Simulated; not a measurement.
# TlS2Co2, revPBE: a self-consistent calculation at fixed positions

Program: an electronic-structure code (development build), plane waves with its own PAW datasets. The cell is a known structure type with other elements put in, at an estimated volume. It was generated, and needn't be a real material.

## Input

Lengths are in Å, energies in eV and positions fractional. Keys for the starting density, mixing and convergence are left out.

```yaml
crystal:
  lattice:
    - [0.0, 3.76749, 0.0]
    - [3.76749, 0.0, 0.0]
    - [1.883745, 1.883745, -6.607955]
  atoms:
    - { symbol: Tl, position: [0.0, 0.0, 0.0] }
    - { symbol: S, position: [0.3537, 0.3537, 0.2926] }
    - { symbol: S, position: [0.6463, 0.6463, 0.7074] }
    - { symbol: Co, position: [0.75, 0.25, 0.5] }
    - { symbol: Co, position: [0.25, 0.75, 0.5] }
kpoints:
  mp_grid: { grid: [5, 5, 3], shift: [0.0, 0.0, 0.5] }
magnetization:
  spin_polarized: false
scf:
  occupations: { method: fermi_dirac }
  lower_state_search: "off"
hamiltonian:
  pseudopotentials: { kind: paw }
  xc: revpbe
basis:
  ecutwfc: 420
```

## Result

- Free energy: -23524.4130 eV per cell, -4704.8826 eV per atom (its zero depends on the PAW datasets)
- Energy extrapolated to zero smearing: -23524.3022 eV per cell
- Valence electrons: 59
- k-points at the start of the run: 24
- Spin: not polarised

Electrons near each atom are the smooth valence density's integral over a sphere (radii in Å: Tl 1.40, S 1.32, Co 1.39). The spheres may overlap, only waves up to 11 Å⁻¹ are summed, and the values aren't ionic charges.

| Atom | Electrons |
|---|---|
| Tl 1 | 11.16 |
| S 2 | 5.40 |
| S 3 | 5.40 |
| Co 4 | 16.84 |
| Co 5 | 16.84 |

Long-wave Fourier components of the smooth valence density, as its integral over the cell times exp(-iG·r), in electrons:

| h k l | d, Å | Re | Im |
|---|---|---|---|
| 0 0 1 | 6.608 | -23.2 | 0.00 |
| 0 1 0 | 3.623 | 4.09 | 0.00 |
| 1 0 0 | 3.623 | 4.09 | 0.00 |
| 0 1 1 | 3.623 | 4.09 | 0.00 |
| 1 0 1 | 3.623 | 4.09 | 0.00 |
| 0 0 2 | 3.304 | 28.7 | 0.00 |
| 0 1 2 | 2.863 | 10.9 | 0.00 |
| 0 1 -1 | 2.863 | 10.9 | 0.00 |
| 1 0 2 | 2.863 | 10.9 | 0.00 |
| 1 0 -1 | 2.863 | 10.9 | 0.00 |
| 1 1 1 | 2.664 | -13.4 | 0.00 |
| 1 -1 0 | 2.664 | -13.4 | 0.00 |
| 1 1 0 | 2.471 | 27.1 | 0.00 |
| 1 1 2 | 2.471 | 27.1 | 0.00 |

This state isn't known to be the ground state.
